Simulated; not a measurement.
# Li2F2, PBE: a self-consistent calculation at fixed positions

Program: an electronic-structure code (development build), plane waves with its own PAW datasets. The cell is strained, with displaced atoms. It was generated, and needn't be a real material.

## Input

Lengths are in Å, energies in eV and positions fractional. Keys for the starting density, mixing and convergence are left out.

```yaml
crystal:
  lattice:
    - [-2.027322, 4.019584, 1.997245]
    - [2.065282, 0.045649, 1.943906]
    - [2.085839, 2.026504, 0.025093]
  atoms:
    - { symbol: Li, position: [0.021882, 0.054401, 0.976656] }
    - { symbol: Li, position: [0.545554, 0.531834, 0.97489] }
    - { symbol: F, position: [0.269018, 0.763823, 0.487698] }
    - { symbol: F, position: [0.753395, 0.294395, 0.47899] }
kpoints:
  mp_grid: { grid: [4, 8, 8], shift: [0.5, 0.0, 0.0] }
magnetization:
  spin_polarized: false
scf:
  occupations: { method: fermi_dirac }
  lower_state_search: "off"
hamiltonian:
  pseudopotentials: { kind: paw }
  xc: pbe
basis:
  ecutwfc: 420
```

## Result

- Free energy: -2032.2258 eV per cell, -508.0565 eV per atom (its zero depends on the PAW datasets)
- Energy extrapolated to zero smearing: -2032.2258 eV per cell
- Valence electrons: 20
- k-points at the start of the run: 128
- Spin: not polarised

Electrons near each atom are the smooth valence density's integral over a sphere (radii in Å: Li 1.40, F 0.96). The spheres may overlap, only waves up to 11 Å⁻¹ are summed, and the values aren't ionic charges.

| Atom | Electrons |
|---|---|
| Li 1 | 3.67 |
| Li 2 | 3.96 |
| F 3 | 6.76 |
| F 4 | 6.77 |

Long-wave Fourier components of the smooth valence density, as its integral over the cell times exp(-iG·r), in electrons:

| h k l | d, Å | Re | Im |
|---|---|---|---|
| 1 0 0 | 4.641 | -0.57 | 0.35 |
| 0 1 1 | 2.489 | 0.64 | -0.31 |
| 1 0 1 | 2.413 | 0.75 | 0.25 |
| 1 1 1 | 2.349 | -6.18 | 0.31 |
| 0 1 0 | 2.343 | -0.96 | -0.07 |
| 2 0 0 | 2.321 | -6.22 | -0.05 |
| 0 0 1 | 2.308 | -5.97 | -0.47 |
| 1 -1 0 | 2.278 | -5.78 | -0.83 |
| 1 -1 -1 | 2.066 | 11.3 | -0.22 |
| 2 0 1 | 2.006 | 10.9 | -1.09 |
| 1 1 0 | 1.944 | 10.1 | -3.31 |
| 2 1 1 | 1.844 | 0.31 | 0.12 |
| 2 -1 0 | 1.838 | 1.49 | 0.68 |
| 1 0 -1 | 1.836 | 0.23 | 0.18 |

This state isn't known to be the ground state.
